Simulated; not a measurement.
# CaRe2Ge2, r2SCAN: a self-consistent calculation at fixed positions

Program: an electronic-structure code (development build), plane waves with its own PAW datasets. The cell is a known structure type with other elements put in, at an estimated volume. It was generated, and needn't be a real material.

## Input

Lengths are in Å, energies in eV and positions fractional. Keys for the starting density, mixing and convergence are left out.

```yaml
crystal:
  lattice:
    - [4.151081, 0.0, 0.0]
    - [-2.075541, 3.594946, 0.0]
    - [0.0, 0.0, 7.134047]
  atoms:
    - { symbol: Ca, position: [0.0, 0.0, 0.0] }
    - { symbol: Re, position: [0.3333, 0.6667, 0.6293] }
    - { symbol: Re, position: [0.6667, 0.3333, 0.3707] }
    - { symbol: Ge, position: [0.3333, 0.6667, 0.26217] }
    - { symbol: Ge, position: [0.6667, 0.3333, 0.73783] }
kpoints:
  mp_grid: { grid: [5, 5, 3], shift: [0.0, 0.0, 0.0] }
magnetization:
  spin_polarized: false
scf:
  occupations: { method: fermi_dirac }
  lower_state_search: "off"
hamiltonian:
  pseudopotentials: { kind: paw }
  xc: r2scan
basis:
  ecutwfc: 500
```

## Result

- Free energy: -32188.0891 eV per cell, -6437.6178 eV per atom (its zero depends on the PAW datasets)
- Energy extrapolated to zero smearing: -32188.0247 eV per cell
- Valence electrons: 68
- k-points at the start of the run: 24
- Spin: not polarised

Electrons near each atom are the smooth valence density's integral over a sphere (radii in Å: Ca 1.40, Re 1.40, Ge 1.40). The spheres may overlap, only waves up to 11 Å⁻¹ are summed, and the values aren't ionic charges.

| Atom | Electrons |
|---|---|
| Ca 1 | 8.47 |
| Re 2 | 13.54 |
| Re 3 | 13.54 |
| Ge 4 | 13.38 |
| Ge 5 | 13.38 |

Long-wave Fourier components of the smooth valence density, as its integral over the cell times exp(-iG·r), in electrons:

| h k l | d, Å | Re | Im |
|---|---|---|---|
| 0 0 1 | 7.134 | -11.6 | 0.00 |
| 0 1 0 | 3.595 | -14.0 | 0.00 |
| 1 0 0 | 3.595 | -14.0 | 0.00 |
| 1 -1 0 | 3.595 | -14.0 | 0.00 |
| 0 0 2 | 3.567 | -15.7 | 0.00 |
| 0 1 1 | 3.210 | 19.0 | 0.00 |
| 0 1 -1 | 3.210 | 6.39 | 0.00 |
| 1 0 1 | 3.210 | 6.39 | 0.00 |
| 1 0 -1 | 3.210 | 19.0 | 0.00 |
| 1 -1 1 | 3.210 | 19.0 | 0.00 |
| 1 -1 -1 | 3.210 | 6.40 | 0.00 |
| 0 1 2 | 2.532 | 22.8 | 0.00 |
| 0 1 -2 | 2.532 | 4.71 | 0.00 |
| 1 0 2 | 2.532 | 4.71 | 0.00 |

This state isn't known to be the ground state.
